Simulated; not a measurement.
# YGe2C2, a composed functional: a self-consistent calculation at fixed positions

Program: an electronic-structure code (development build), plane waves with its own PAW datasets. The cell is a known structure type with other elements put in, at an estimated volume. It was generated, and needn't be a real material.

## Input

Lengths are in Å, energies in eV and positions fractional. Keys for the starting density, mixing and convergence are left out.

```yaml
crystal:
  lattice:
    - [3.947476, 0.0, 0.0]
    - [-1.973738, 3.418617, 0.0]
    - [0.0, 0.0, 6.288737]
  atoms:
    - { symbol: "Y", position: [0.0, 0.0, 0.0] }
    - { symbol: Ge, position: [0.3333, 0.6667, 0.2573] }
    - { symbol: Ge, position: [0.6667, 0.3333, 0.7427] }
    - { symbol: C, position: [0.3333, 0.6667, 0.642] }
    - { symbol: C, position: [0.6667, 0.3333, 0.358] }
kpoints:
  mp_grid: { grid: [3, 3, 2], shift: [0, 0, 0] }
magnetization:
  spin_polarized: false
scf:
  occupations: { method: gaussian, width: 0.2984 }
hamiltonian:
  pseudopotentials: { kind: paw }
  xc: { exchange: pbe, correlation: pbe, exx: { coeff: 0.2 } }
basis:
  ecutwfc: 420
```

## Result

The hybrid ran on the mesh above. Its free energy and density were then corrected to a 5×5×3 mesh, by adding the change that a PBE run showed between the two meshes.

- Free energy: -12937.3460 eV per cell, -2587.4692 eV per atom (its zero depends on the PAW datasets)
- Valence electrons: 47
- k-points at the start of the run: 8
- Spin: not polarised

Electrons near each atom are the smooth valence density's integral over a sphere (radii in Å: Y 1.40, Ge 1.40, C 1.06). The spheres may overlap, only waves up to 11 Å⁻¹ are summed, and the values aren't ionic charges.

| Atom | Electrons |
|---|---|
| Y 1 | 8.97 |
| Ge 2 | 12.93 |
| Ge 3 | 12.93 |
| C 4 | 3.29 |
| C 5 | 3.29 |

Long-wave Fourier components of the smooth valence density, as its integral over the cell times exp(-iG·r), in electrons:

| h k l | d, Å | Re | Im |
|---|---|---|---|
| 0 0 1 | 6.289 | 3.33 | 0.00 |
| 1 0 0 | 3.419 | -6.97 | 0.00 |
| 0 1 0 | 3.419 | -6.97 | 0.00 |
| 1 -1 0 | 3.419 | -6.99 | 0.00 |
| 0 0 2 | 3.144 | -15.0 | 0.00 |
| 1 0 1 | 3.003 | -6.61 | 0.00 |
| 1 0 -1 | 3.003 | 20.6 | 0.00 |
| 0 1 1 | 3.003 | 20.6 | 0.00 |
| 0 1 -1 | 3.003 | -6.61 | 0.00 |
| 1 -1 1 | 3.003 | 20.6 | 0.00 |
| 1 -1 -1 | 3.003 | -6.61 | 0.00 |
| 1 0 2 | 2.314 | 10.7 | 0.00 |
| 1 0 -2 | 2.314 | 13.5 | 0.00 |
| 0 1 2 | 2.314 | 13.5 | 0.00 |

This state isn't known to be the ground state.
